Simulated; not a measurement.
# Bi2Ga2Cl8, r2SCAN with spin-orbit coupling: a self-consistent calculation at fixed positions

Program: an electronic-structure code (development build), plane waves with its own PAW datasets. The cell is a known structure type with other elements put in, then strained and with its atoms displaced. It was generated, and needn't be a real material.

## Input

Lengths are in Å, energies in eV and positions fractional. Keys for the starting density, mixing and convergence are left out.

```yaml
crystal:
  lattice:
    - [5.64865, -0.005041, 0.004743]
    - [-0.005041, 5.64822, -0.018094]
    - [0.00894, -0.034105, 10.633298]
  atoms:
    - { symbol: Bi, position: [0.019792, 0.986023, 0.503056] }
    - { symbol: Bi, position: [0.922682, 0.044298, 0.013675] }
    - { symbol: Ga, position: [0.99584, 0.491059, 0.242283] }
    - { symbol: Ga, position: [0.465481, 0.029439, 0.725736] }
    - { symbol: Cl, position: [0.230046, 0.312939, 0.392549] }
    - { symbol: Cl, position: [0.308152, 0.738371, 0.623225] }
    - { symbol: Cl, position: [0.792312, 0.700073, 0.389812] }
    - { symbol: Cl, position: [0.68718, 0.159832, 0.600578] }
    - { symbol: Cl, position: [0.176563, 0.769224, 0.142655] }
    - { symbol: Cl, position: [0.256514, 0.173554, 0.902425] }
    - { symbol: Cl, position: [0.742339, 0.293682, 0.150605] }
    - { symbol: Cl, position: [0.740379, 0.784021, 0.86452] }
kpoints:
  mp_grid: { grid: [3, 3, 2], shift: [0.5, 0.0, 0.0] }
magnetization:
  noncollinear: true
  spin_orbit: true
scf:
  occupations: { method: fermi_dirac }
hamiltonian:
  pseudopotentials: { kind: paw_fr }
  xc: r2scan
basis:
  ecutwfc: 500
```

## Result

- Free energy: -40996.2883 eV per cell, -3416.3574 eV per atom (its zero depends on the PAW datasets)
- Energy extrapolated to zero smearing: -40996.2097 eV per cell
- Valence electrons: 112
- k-points at the start of the run: 10
- Spin: spinor wavefunctions, with every site's spin moment under 0.01 μB

Electrons near each atom are the smooth valence density's integral over a sphere (radii in Å: Bi 1.40, Ga 1.40, Cl 1.28). The spheres may overlap, only waves up to 11 Å⁻¹ are summed, and the values aren't ionic charges.

| Atom | Electrons |
|---|---|
| Bi 1 | 13.10 |
| Bi 2 | 13.23 |
| Ga 3 | 12.57 |
| Ga 4 | 12.59 |
| Cl 5 | 6.30 |
| Cl 6 | 6.37 |
| Cl 7 | 6.37 |
| Cl 8 | 6.56 |
| Cl 9 | 6.34 |
| Cl 10 | 6.35 |
| Cl 11 | 6.54 |
| Cl 12 | 6.32 |

Long-wave Fourier components of the smooth valence density, as its integral over the cell times exp(-iG·r), in electrons:

| h k l | d, Å | Re | Im |
|---|---|---|---|
| 0 0 1 | 10.633 | -3.89 | -2.55 |
| 1 0 0 | 5.649 | 22.5 | 2.21 |
| 0 1 0 | 5.648 | 25.1 | -3.19 |
| 0 0 2 | 5.317 | 3.76 | -6.65 |
| 0 1 -1 | 5.001 | 1.68 | -31.9 |
| 1 0 1 | 4.992 | 6.59 | -22.0 |
| 1 0 -1 | 4.985 | 0.01 | 34.4 |
| 0 1 1 | 4.975 | -0.40 | 23.5 |
| 1 -1 0 | 3.998 | -2.97 | -1.42 |
| 1 1 0 | 3.990 | -2.51 | 3.31 |
| 0 1 -2 | 3.884 | 21.4 | 3.36 |
| 1 0 2 | 3.875 | 17.1 | 6.42 |
| 1 0 -2 | 3.868 | 17.1 | 0.52 |
| 0 1 2 | 3.859 | 20.0 | -7.75 |

This state isn't known to be the ground state.
